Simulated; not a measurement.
# SmPt3, PBEsol: a self-consistent calculation at fixed positions

Program: an electronic-structure code (development build), plane waves with its own PAW datasets. The cell is strained, with displaced atoms. It was generated, and needn't be a real material.

## Input

Lengths are in Å, energies in eV and positions fractional. Keys for the starting density, mixing and convergence are left out.

```yaml
crystal:
  lattice:
    - [3.999864, 0.079425, -0.107776]
    - [0.079425, 4.012969, 0.101311]
    - [-0.107776, 0.101311, 3.99749]
  atoms:
    - { symbol: Sm, position: [0.969755, 0.987873, 0.965905], spin: 5, spin_axis: [1.0, 0.0, 0.0] }
    - { symbol: Pt, position: [0.008438, 0.467317, 0.488121] }
    - { symbol: Pt, position: [0.452994, 0.046348, 0.47808] }
    - { symbol: Pt, position: [0.424197, 0.4611, 0.009922] }
kpoints:
  mp_grid: { grid: [5, 5, 5], shift: [0.5, 0.0, 0.5] }
magnetization:
  noncollinear: true
  spin_orbit: false
  spin_spiral: { q: [0.25, 0.0, 0.0] }
scf:
  occupations: { method: fermi_dirac }
hamiltonian:
  pseudopotentials: { kind: paw }
  xc: pbesol
basis:
  ecutwfc: 420
```

## Result

- Free energy: -45297.1982 eV per cell, -11324.2996 eV per atom (its zero depends on the PAW datasets)
- Energy extrapolated to zero smearing: -45297.0495 eV per cell
- Valence electrons: 70
- k-points at the start of the run: 63
- Spin: spinor wavefunctions

Electrons near each atom are the smooth valence density's integral over a sphere (radii in Å: Sm 1.40, Pt 1.40). The spheres may overlap, only waves up to 11 Å⁻¹ are summed, and the values aren't ionic charges. The spin moments are the program's own, under a smooth weight round each atom that overlaps its neighbours', so an atom can show some of a neighbour's spin and they needn't add up to the total. Each is in the spiral's frame at its atom.

| Atom | Electrons | Spin moment (x, y, z), μB |
|---|---|---|
| Sm 1 | 14.25 | 4.91, -0.05, 0.00 |
| Pt 2 | 17.36 | -0.06, 0.00, 0.00 |
| Pt 3 | 17.38 | -0.05, 0.02, 0.00 |
| Pt 4 | 17.36 | -0.05, 0.02, 0.00 |

Long-wave Fourier components of the smooth valence density, as its integral over the cell times exp(-iG·r), in electrons:

| h k l | d, Å | Re | Im |
|---|---|---|---|
| 0 1 0 | 4.006 | -2.27 | -8.99 |
| 1 0 0 | 3.993 | -0.50 | -8.67 |
| 0 0 1 | 3.989 | -2.47 | -1.31 |
| 1 0 -1 | 2.904 | -0.65 | -2.64 |
| 0 1 1 | 2.904 | -2.55 | 5.00 |
| 1 1 0 | 2.889 | -4.87 | 7.45 |
| 1 -1 0 | 2.771 | -0.36 | 0.23 |
| 0 1 -1 | 2.756 | -0.84 | 1.34 |
| 1 0 1 | 2.747 | -2.74 | 3.06 |
| 1 -1 -1 | 2.360 | 29.6 | 2.61 |
| 1 1 -1 | 2.343 | 28.4 | 5.65 |
| 1 1 1 | 2.337 | 28.1 | 10.9 |
| 1 -1 1 | 2.200 | 25.8 | 6.72 |
| 0 2 0 | 2.003 | 21.8 | 2.76 |

This state isn't known to be the ground state. An open f shell has many self-consistent states, and a run often ends in a higher one.
